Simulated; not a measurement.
# Pr2O2Br2, a composed functional: a self-consistent calculation at fixed positions

Program: an electronic-structure code (development build), plane waves with its own PAW datasets. The cell is a known structure type with other elements put in, at an estimated volume. It was generated, and needn't be a real material.

## Input

Lengths are in Å, energies in eV and positions fractional. Keys for the starting density, mixing and convergence are left out.

```yaml
crystal:
  lattice:
    - [4.139207, 0.0, 0.0]
    - [0.0, 4.139207, 0.0]
    - [0.0, 0.0, 6.958282]
  atoms:
    - { symbol: Pr, position: [0.0, 0.5, 0.18], spin: 2.0 }
    - { symbol: Pr, position: [0.5, 0.0, 0.82], spin: 2.0 }
    - { symbol: O, position: [0.0, 0.0, 0.0] }
    - { symbol: O, position: [0.5, 0.5, 0.0] }
    - { symbol: Br, position: [0.0, 0.5, 0.64] }
    - { symbol: Br, position: [0.5, 0.0, 0.36] }
kpoints:
  mp_grid: { grid: [4, 4, 3], shift: [0, 0, 0] }
magnetization:
  spin_polarized: true
scf:
  occupations: { method: fermi_dirac }
hamiltonian:
  pseudopotentials: { kind: paw }
  xc:
    exchange: pbe
    correlation: pbe
    exx: [{ coeff: 0.351, omega: 1.051 }, { coeff: 0.03 }]
basis:
  ecutwfc: 420
```

## Result

- Free energy: -20593.7209 eV per cell, -3432.2868 eV per atom (its zero depends on the PAW datasets)
- Energy extrapolated to zero smearing: -20593.7209 eV per cell
- Valence electrons: 52
- k-points at the start of the run: 12
- Spin: collinear
- Total spin moment of the cell: about 4.0 μB

Electrons near each atom are the smooth valence density's integral over a sphere (radii in Å: Pr 1.40, O 0.95, Br 1.40). The spheres may overlap, only waves up to 11 Å⁻¹ are summed, and the values aren't ionic charges. The spin moments are the program's own, from other spheres that don't overlap.

| Atom | Electrons | Spin moment, μB |
|---|---|---|
| Pr 1 | 10.34 | 1.92 |
| Pr 2 | 10.34 | 1.92 |
| O 3 | 5.70 | -0.03 |
| O 4 | 5.70 | -0.03 |
| Br 5 | 6.18 | -0.01 |
| Br 6 | 6.18 | -0.01 |

Long-wave Fourier components of the smooth valence density, as its integral over the cell times exp(-iG·r), in electrons:

| h k l | d, Å | Re | Im |
|---|---|---|---|
| 0 0 1 | 6.958 | 13.2 | 0.00 |
| 0 1 1 | 3.557 | 0.00 | 6.65 |
| 0 1 -1 | 3.557 | 0.00 | -6.65 |
| 1 0 1 | 3.557 | 0.00 | -6.65 |
| 1 0 -1 | 3.557 | 0.00 | 6.65 |
| 0 0 2 | 3.479 | 0.10 | 0.00 |
| 1 1 0 | 2.927 | -7.33 | 0.00 |
| 1 -1 0 | 2.927 | -7.33 | 0.00 |
| 1 1 1 | 2.698 | 7.42 | 0.00 |
| 1 1 -1 | 2.698 | 7.42 | 0.00 |
| 1 -1 1 | 2.698 | 7.42 | 0.00 |
| 1 -1 -1 | 2.698 | 7.42 | 0.00 |
| 0 1 2 | 2.663 | 0.00 | 11.5 |
| 0 1 -2 | 2.663 | 0.00 | -11.5 |

This state isn't known to be the ground state. An open f shell has many self-consistent states, and a run often ends in a higher one.
